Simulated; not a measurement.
# Al3PbPt4Ce4, a composed functional: a self-consistent calculation at fixed positions

Program: an electronic-structure code (development build), plane waves with its own PAW datasets. The cell is a crystal's, with a point defect. It was generated, and needn't be a real material.

## Input

Lengths are in Å, energies in eV and positions fractional. Keys for the starting density, mixing and convergence are left out.

```yaml
crystal:
  lattice:
    - [6.777119, 0.232815, -0.3705]
    - [0.144471, 4.61101, 0.130483]
    - [-0.400069, 0.227054, 7.881666]
  atoms:
    - { symbol: Al, position: [0.151501, 0.251349, 0.075648] }
    - { symbol: Al, position: [0.35356, 0.769625, 0.567257] }
    - { symbol: Al, position: [0.644465, 0.280495, 0.430848] }
    - { symbol: Pb, position: [0.842453, 0.749417, 0.936956] }
    - { symbol: Pt, position: [0.269108, 0.242763, 0.369208] }
    - { symbol: Pt, position: [0.21227, 0.731008, 0.889933] }
    - { symbol: Pt, position: [0.787524, 0.236236, 0.119457] }
    - { symbol: Pt, position: [0.729955, 0.744999, 0.613733] }
    - { symbol: Ce, position: [0.024631, 0.232574, 0.68481] }
    - { symbol: Ce, position: [0.46837, 0.753327, 0.180929] }
    - { symbol: Ce, position: [0.53988, 0.259035, 0.807828] }
    - { symbol: Ce, position: [0.989449, 0.745651, 0.317398] }
kpoints:
  mp_grid: { grid: [3, 4, 3], shift: [0.0, 0.0, 0.5] }
magnetization:
  spin_polarized: false
scf:
  occupations: { method: fermi_dirac }
  lower_state_search: "off"
hamiltonian:
  pseudopotentials: { kind: paw }
  xc: { exchange: { slater: 0.31, pbe: 0.69 }, correlation: pbesol }
basis:
  ecutwfc: 420
```

## Result

- Free energy: -89131.8049 eV per cell, -7427.6504 eV per atom (its zero depends on the PAW datasets)
- Energy extrapolated to zero smearing: -89131.4057 eV per cell
- Valence electrons: 143
- k-points at the start of the run: 19
- Spin: not polarised

Electrons near each atom are the smooth valence density's integral over a sphere (radii in Å: Al 1.40, Pb 1.40, Pt 1.40, Ce 1.40). The spheres may overlap, only waves up to 11 Å⁻¹ are summed, and the values aren't ionic charges.

| Atom | Electrons |
|---|---|
| Al 1 | 2.44 |
| Al 2 | 2.23 |
| Al 3 | 2.22 |
| Pb 4 | 12.49 |
| Pt 5 | 17.18 |
| Pt 6 | 17.17 |
| Pt 7 | 17.18 |
| Pt 8 | 17.16 |
| Ce 9 | 9.44 |
| Ce 10 | 9.45 |
| Ce 11 | 9.45 |
| Ce 12 | 9.48 |

Long-wave Fourier components of the smooth valence density, as its integral over the cell times exp(-iG·r), in electrons:

| h k l | d, Å | Re | Im |
|---|---|---|---|
| 0 0 1 | 7.837 | 10.1 | 2.04 |
| 1 0 0 | 6.738 | 9.19 | 7.93 |
| 1 0 -1 | 5.406 | 9.61 | 4.31 |
| 1 0 1 | 4.856 | -2.82 | 7.36 |
| 0 1 0 | 4.597 | -0.06 | 8.93 |
| 0 1 1 | 4.078 | -17.6 | 5.59 |
| 1 1 0 | 3.928 | -5.48 | 5.55 |
| 0 0 2 | 3.918 | -5.04 | 5.14 |
| 0 1 -1 | 3.861 | 16.1 | 9.41 |
| 1 -1 0 | 3.679 | 6.66 | -3.23 |
| 1 0 -2 | 3.558 | -35.3 | 2.20 |
| 1 1 -1 | 3.525 | 31.7 | 7.96 |
| 1 1 1 | 3.498 | 24.7 | 4.94 |
| 1 -1 -1 | 3.479 | -31.5 | -3.90 |

This state isn't known to be the ground state.
